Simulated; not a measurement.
# Rb3F6Tl, PBE: a self-consistent calculation at fixed positions

Program: an electronic-structure code (development build), plane waves with its own PAW datasets. The cell is strained, with displaced atoms. It was generated, and needn't be a real material.

## Input

Lengths are in Å, energies in eV and positions fractional. Keys for the starting density, mixing and convergence are left out.

```yaml
crystal:
  lattice:
    - [-0.003344, 6.703837, -0.002399]
    - [6.70385, -0.003344, -0.00122]
    - [3.351134, 3.351978, -4.841856]
  atoms:
    - { symbol: Rb, position: [0.522663, 0.501871, 0.977464] }
    - { symbol: F, position: [0.203879, 0.205274, 0.570207] }
    - { symbol: F, position: [0.763684, 0.785405, 0.421892] }
    - { symbol: Rb, position: [0.710838, 0.212052, 0.526632] }
    - { symbol: Rb, position: [0.259763, 0.730122, 0.489426] }
    - { symbol: F, position: [0.013058, 0.315678, 0.954532] }
    - { symbol: F, position: [0.301116, 0.981726, 0.034435] }
    - { symbol: F, position: [0.979907, 0.695885, 0.02608] }
    - { symbol: F, position: [0.72647, 0.021705, 0.999735] }
    - { symbol: Tl, position: [0.002397, 0.983345, 0.003762] }
kpoints:
  mp_grid: { grid: [3, 3, 4], shift: [0.0, 0.0, 0.5] }
magnetization:
  spin_polarized: false
scf:
  occupations: { method: fermi_dirac, width: 0.0167 }
  lower_state_search: "off"
hamiltonian:
  pseudopotentials: { kind: paw }
  xc: pbe
basis:
  ecutwfc: 420
```

## Result

- Free energy: -26100.5814 eV per cell, -2610.0581 eV per atom (its zero depends on the PAW datasets)
- Energy extrapolated to zero smearing: -26100.5814 eV per cell
- Valence electrons: 82
- k-points at the start of the run: 18
- Spin: not polarised

Electrons near each atom are the smooth valence density's integral over a sphere (radii in Å: Rb 1.40, F 0.96, Tl 1.40). The spheres may overlap, only waves up to 11 Å⁻¹ are summed, and the values aren't ionic charges.

| Atom | Electrons |
|---|---|
| Rb 1 | 7.44 |
| F 2 | 6.70 |
| F 3 | 6.73 |
| Rb 4 | 7.45 |
| Rb 5 | 7.49 |
| F 6 | 6.72 |
| F 7 | 6.71 |
| F 8 | 6.80 |
| F 9 | 6.80 |
| Tl 10 | 12.19 |

Long-wave Fourier components of the smooth valence density, as its integral over the cell times exp(-iG·r), in electrons:

| h k l | d, Å | Re | Im |
|---|---|---|---|
| 1 0 1 | 5.513 | 16.5 | 2.11 |
| 0 1 1 | 5.512 | 18.5 | -1.49 |
| 0 1 0 | 5.510 | 15.9 | 1.37 |
| 1 0 0 | 5.509 | 14.2 | 1.36 |
| 0 0 1 | 4.840 | 17.3 | 0.39 |
| 1 -1 0 | 4.743 | 8.08 | 0.28 |
| 1 1 1 | 4.738 | 10.4 | 0.18 |
| 1 -1 1 | 3.388 | 0.94 | -3.07 |
| 1 -1 -1 | 3.387 | 7.31 | -3.02 |
| 1 1 2 | 3.387 | 7.69 | 1.82 |
| 1 1 0 | 3.385 | 4.10 | 1.25 |
| 0 2 1 | 3.352 | 34.5 | 4.54 |
| 2 0 1 | 3.352 | 35.3 | 6.71 |
| 1 0 2 | 2.908 | 1.60 | 0.77 |

This state isn't known to be the ground state.
